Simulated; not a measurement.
# KScSe2, r2SCAN: a self-consistent calculation at fixed positions

Program: an electronic-structure code (development build), plane waves with its own PAW datasets. The cell is a known structure type with other elements put in, then strained and with its atoms displaced. It was generated, and needn't be a real material.

## Input

Lengths are in Å, energies in eV and positions fractional. Keys for the starting density, mixing and convergence are left out.

```yaml
crystal:
  lattice:
    - [2.123516, 3.71612, -0.09384]
    - [-1.89893, 3.586456, 0.073263]
    - [-0.369178, -2.455112, 7.562164]
  atoms:
    - { symbol: K, position: [0.094059, 0.940859, 0.017459] }
    - { symbol: Sc, position: [0.503385, 0.547503, 0.507409] }
    - { symbol: Se, position: [0.193429, 0.252653, 0.730418] }
    - { symbol: Se, position: [0.708957, 0.895485, 0.280609] }
kpoints:
  mp_grid: { grid: [5, 5, 3], shift: [0.0, 0.0, 0.5] }
magnetization:
  spin_polarized: false
scf:
  occupations: { method: gaussian, width: 0.103 }
  lower_state_search: "off"
hamiltonian:
  pseudopotentials: { kind: paw }
  xc: r2scan
basis:
  ecutwfc: 500
```

## Result

- Free energy: -14645.8959 eV per cell, -3661.4740 eV per atom (its zero depends on the PAW datasets)
- Energy extrapolated to zero smearing: -14645.8959 eV per cell
- Valence electrons: 52
- k-points at the start of the run: 38
- Spin: not polarised

Electrons near each atom are the smooth valence density's integral over a sphere (radii in Å: K 1.40, Sc 1.40, Se 1.40). The spheres may overlap, only waves up to 11 Å⁻¹ are summed, and the values aren't ionic charges.

| Atom | Electrons |
|---|---|
| K 1 | 7.93 |
| Sc 2 | 9.21 |
| Se 3 | 15.06 |
| Se 4 | 15.09 |

Long-wave Fourier components of the smooth valence density, as its integral over the cell times exp(-iG·r), in electrons:

| h k l | d, Å | Re | Im |
|---|---|---|---|
| 0 0 1 | 7.537 | -6.52 | -0.25 |
| 0 0 2 | 3.768 | -10.6 | -0.33 |
| 1 1 -1 | 3.600 | -9.12 | 2.29 |
| 1 0 0 | 3.523 | -1.04 | -2.68 |
| 1 0 -1 | 3.513 | -10.5 | -10.5 |
| 1 1 0 | 3.468 | -8.62 | -0.09 |
| 0 1 0 | 3.418 | 7.96 | -0.58 |
| 0 1 -1 | 3.216 | -8.78 | 10.0 |
| 1 1 -2 | 3.066 | 33.1 | -3.38 |
| 0 1 1 | 3.019 | 26.6 | -9.42 |
| 1 0 1 | 2.946 | 30.2 | 2.08 |
| 1 0 -2 | 2.927 | 3.84 | -0.12 |
| 1 1 1 | 2.836 | 11.6 | -1.85 |
| 0 1 -2 | 2.644 | -4.18 | 4.62 |

This state isn't known to be the ground state.
